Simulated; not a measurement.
# C2Cl2O4Pb2Li, LDA: a self-consistent calculation at fixed positions

Program: an electronic-structure code (development build), plane waves with its own PAW datasets. The cell is a crystal's, with a point defect. It was generated, and needn't be a real material.

## Input

Lengths are in Å, energies in eV and positions fractional. Keys for the starting density, mixing and convergence are left out.

```yaml
crystal:
  lattice:
    - [3.068088, 3.031653, -0.00236]
    - [3.060639, -3.024115, -0.000285]
    - [0.890419, 0.004406, -9.674934]
  atoms:
    - { symbol: C, position: [0.642217, 0.368142, 0.502952] }
    - { symbol: C, position: [0.358715, 0.648219, 0.501722] }
    - { symbol: Cl, position: [0.278339, 0.279184, 0.881251] }
    - { symbol: Cl, position: [0.71331, 0.739179, 0.117345] }
    - { symbol: O, position: [0.798599, 0.322411, 0.614336] }
    - { symbol: O, position: [0.676144, 0.19216, 0.386882] }
    - { symbol: O, position: [0.21899, 0.668943, 0.38478] }
    - { symbol: O, position: [0.322949, 0.79918, 0.613809] }
    - { symbol: Pb, position: [0.781963, 0.758028, 0.778021] }
    - { symbol: Pb, position: [0.231619, 0.232717, 0.224314] }
    - { symbol: Li, position: [0.98833, 0.981115, 0.511864] }
kpoints:
  mp_grid: { grid: [4, 4, 2], shift: [0.0, 0.0, 0.0] }
magnetization:
  spin_polarized: false
scf:
  occupations: { method: fermi_dirac, width: 0.0231 }
  lower_state_search: "off"
hamiltonian:
  pseudopotentials: { kind: paw }
  xc: lda
basis:
  ecutwfc: 420
```

## Result

- Free energy: -28202.6929 eV per cell, -2563.8812 eV per atom (its zero depends on the PAW datasets)
- Energy extrapolated to zero smearing: -28202.6906 eV per cell
- Valence electrons: 77
- k-points at the start of the run: 20
- Spin: not polarised

Electrons near each atom are the smooth valence density's integral over a sphere (radii in Å: C 1.06, Cl 1.28, O 0.95, Pb 1.40, Li 1.40). The spheres may overlap, only waves up to 11 Å⁻¹ are summed, and the values aren't ionic charges.

| Atom | Electrons |
|---|---|
| C 1 | 4.77 |
| C 2 | 5.05 |
| Cl 3 | 6.11 |
| Cl 4 | 6.11 |
| O 5 | 5.85 |
| O 6 | 5.74 |
| O 7 | 5.84 |
| O 8 | 5.87 |
| Pb 9 | 11.74 |
| Pb 10 | 11.73 |
| Li 11 | 3.66 |

Long-wave Fourier components of the smooth valence density, as its integral over the cell times exp(-iG·r), in electrons:

| h k l | d, Å | Re | Im |
|---|---|---|---|
| 0 0 1 | 9.675 | -13.8 | 0.30 |
| 0 0 2 | 4.837 | -7.51 | -0.21 |
| 1 0 0 | 4.304 | -2.47 | -0.14 |
| 0 1 0 | 4.293 | -2.57 | 0.51 |
| 1 0 1 | 4.031 | -10.5 | 1.42 |
| 0 1 1 | 4.021 | -10.6 | -0.94 |
| 1 0 -1 | 3.840 | 14.0 | -1.37 |
| 0 1 -1 | 3.834 | 13.7 | 0.63 |
| 1 0 2 | 3.325 | -0.83 | 0.21 |
| 0 1 2 | 3.319 | 0.41 | -0.38 |
| 0 0 3 | 3.225 | -8.49 | 0.72 |
| 1 0 -2 | 3.116 | -6.43 | 0.71 |
| 0 1 -2 | 3.113 | -4.94 | 1.16 |
| 1 1 0 | 3.051 | -2.42 | 0.54 |

This state isn't known to be the ground state.
